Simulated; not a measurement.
# K4Hg2S4, ωPBEh: a self-consistent calculation at fixed positions

Program: an electronic-structure code (development build), plane waves with its own PAW datasets. The cell is a known structure type with other elements put in, then strained and with its atoms displaced. It was generated, and needn't be a real material.

## Input

Lengths are in Å, energies in eV and positions fractional. Keys for the starting density, mixing and convergence are left out.

```yaml
crystal:
  lattice:
    - [4.470749, -0.015725, 0.037843]
    - [-0.031163, 8.695542, 0.000458]
    - [-2.085285, 0.007901, 6.623427]
  atoms:
    - { symbol: K, position: [0.656219, 0.160065, 0.416391] }
    - { symbol: K, position: [0.390635, 0.655943, 0.099484] }
    - { symbol: K, position: [0.358038, 0.854333, 0.608884] }
    - { symbol: K, position: [0.632156, 0.338057, 0.929652] }
    - { symbol: Hg, position: [0.992595, 0.999892, 0.007472] }
    - { symbol: Hg, position: [0.983211, 0.498209, 0.503624] }
    - { symbol: S, position: [0.215116, 0.368378, 0.249993] }
    - { symbol: S, position: [0.805517, 0.879613, 0.276318] }
    - { symbol: S, position: [0.780986, 0.649467, 0.734047] }
    - { symbol: S, position: [0.201404, 0.132459, 0.719231] }
kpoints:
  mp_grid: { grid: [3, 1, 2], shift: [0, 0, 0] }
magnetization:
  spin_polarized: false
scf:
  occupations: { method: cold, width: 0.0238 }
hamiltonian:
  pseudopotentials: { kind: paw }
  xc: wpbeh
basis:
  ecutwfc: 420
```

## Result

The hybrid ran on the mesh above. Its free energy and density were then corrected to a 4×2×3 mesh, by adding the change that a PBE run showed between the two meshes.

- Free energy: -37386.3624 eV per cell, -3738.6362 eV per atom (its zero depends on the PAW datasets)
- Valence electrons: 100
- k-points at the start of the run: 4
- Spin: not polarised

Electrons near each atom are the smooth valence density's integral over a sphere (radii in Å: K 1.40, Hg 1.40, S 1.32). The spheres may overlap, only waves up to 11 Å⁻¹ are summed, and the values aren't ionic charges.

| Atom | Electrons |
|---|---|
| K 1 | 7.99 |
| K 2 | 7.92 |
| K 3 | 8.01 |
| K 4 | 7.92 |
| Hg 5 | 18.46 |
| Hg 6 | 18.51 |
| S 7 | 5.30 |
| S 8 | 5.32 |
| S 9 | 5.32 |
| S 10 | 5.29 |

Long-wave Fourier components of the smooth valence density, as its integral over the cell times exp(-iG·r), in electrons:

| h k l | d, Å | Re | Im |
|---|---|---|---|
| 0 1 0 | 8.695 | 1.27 | -0.71 |
| 0 0 1 | 6.641 | -1.87 | -0.68 |
| 0 1 1 | 5.278 | 18.2 | 0.66 |
| 0 1 -1 | 5.277 | 20.6 | -0.46 |
| 0 2 0 | 4.348 | 19.7 | 0.74 |
| 1 0 0 | 4.276 | 18.5 | 3.30 |
| 1 0 -1 | 4.196 | -3.26 | -0.60 |
| 1 -1 0 | 3.847 | -2.88 | -0.08 |
| 1 1 0 | 3.827 | 5.72 | -1.51 |
| 1 -1 -1 | 3.789 | 20.6 | 3.75 |
| 1 1 -1 | 3.769 | 21.6 | 4.67 |
| 0 2 1 | 3.638 | 1.53 | -0.50 |
| 0 2 -1 | 3.637 | -2.91 | 1.84 |
| 0 0 2 | 3.320 | 23.7 | -4.26 |

This state isn't known to be the ground state.
